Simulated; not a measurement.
# NdS2Rb, r2SCAN: a self-consistent calculation at fixed positions

Program: an electronic-structure code (development build), plane waves with its own PAW datasets. The cell matches entry 4030793 of the Crystallography Open Database, at 1.015 times its volume per atom.

## Input

Lengths are in Å, energies in eV and positions fractional. Keys for the starting density, mixing and convergence are left out.

```yaml
crystal:
  lattice:
    - [2.107382, 3.650093, 0.0]
    - [-2.107382, 3.650093, 0.0]
    - [-2.107382, 1.216694, 7.669113]
  atoms:
    - { symbol: Nd, position: [0.5, 0.0, 0.5] }
    - { symbol: S, position: [0.2327, 0.5346, 0.6981] }
    - { symbol: S, position: [0.7673, 0.4654, 0.3019] }
    - { symbol: Rb, position: [0.0, 0.0, 0.0] }
kpoints:
  mp_grid: { grid: [5, 5, 3], shift: [0.0, 0.0, 0.0] }
magnetization:
  spin_polarized: false
scf:
  occupations: { method: fermi_dirac, width: 0.0308 }
  lower_state_search: standard
hamiltonian:
  pseudopotentials: { kind: paw }
  xc: r2scan
basis:
  ecutwfc: 500
```

## Result

- Free energy: -12440.1846 eV per cell, -3110.0461 eV per atom (its zero depends on the PAW datasets)
- Energy extrapolated to zero smearing: -12440.1681 eV per cell
- Valence electrons: 35
- k-points at the start of the run: 24
- Spin: not polarised

Electrons near each atom are the smooth valence density's integral over a sphere (radii in Å: Nd 1.40, S 1.32, Rb 1.40). The spheres may overlap, only waves up to 11 Å⁻¹ are summed, and the values aren't ionic charges.

| Atom | Electrons |
|---|---|
| Nd 1 | 11.43 |
| S 2 | 5.36 |
| S 3 | 5.36 |
| Rb 4 | 7.48 |

Long-wave Fourier components of the smooth valence density, as its integral over the cell times exp(-iG·r), in electrons:

| h k l | d, Å | Re | Im |
|---|---|---|---|
| 0 0 1 | 7.669 | -7.86 | 0.00 |
| 0 0 2 | 3.835 | 7.75 | 0.00 |
| 0 1 1 | 3.605 | -2.00 | 0.00 |
| 1 1 0 | 3.605 | -2.01 | 0.00 |
| 1 0 0 | 3.605 | -2.01 | 0.00 |
| 0 1 0 | 3.479 | 6.03 | 0.00 |
| 1 1 1 | 3.479 | 6.03 | 0.00 |
| 1 0 -1 | 3.479 | 6.03 | 0.00 |
| 0 1 2 | 3.082 | 16.2 | 0.00 |
| 1 1 -1 | 3.082 | 16.2 | 0.00 |
| 1 0 1 | 3.082 | 16.2 | 0.00 |
| 0 1 -1 | 2.860 | 0.29 | 0.00 |
| 1 1 2 | 2.860 | 0.30 | 0.00 |
| 1 0 -2 | 2.860 | 0.30 | 0.00 |

This state isn't known to be the ground state.
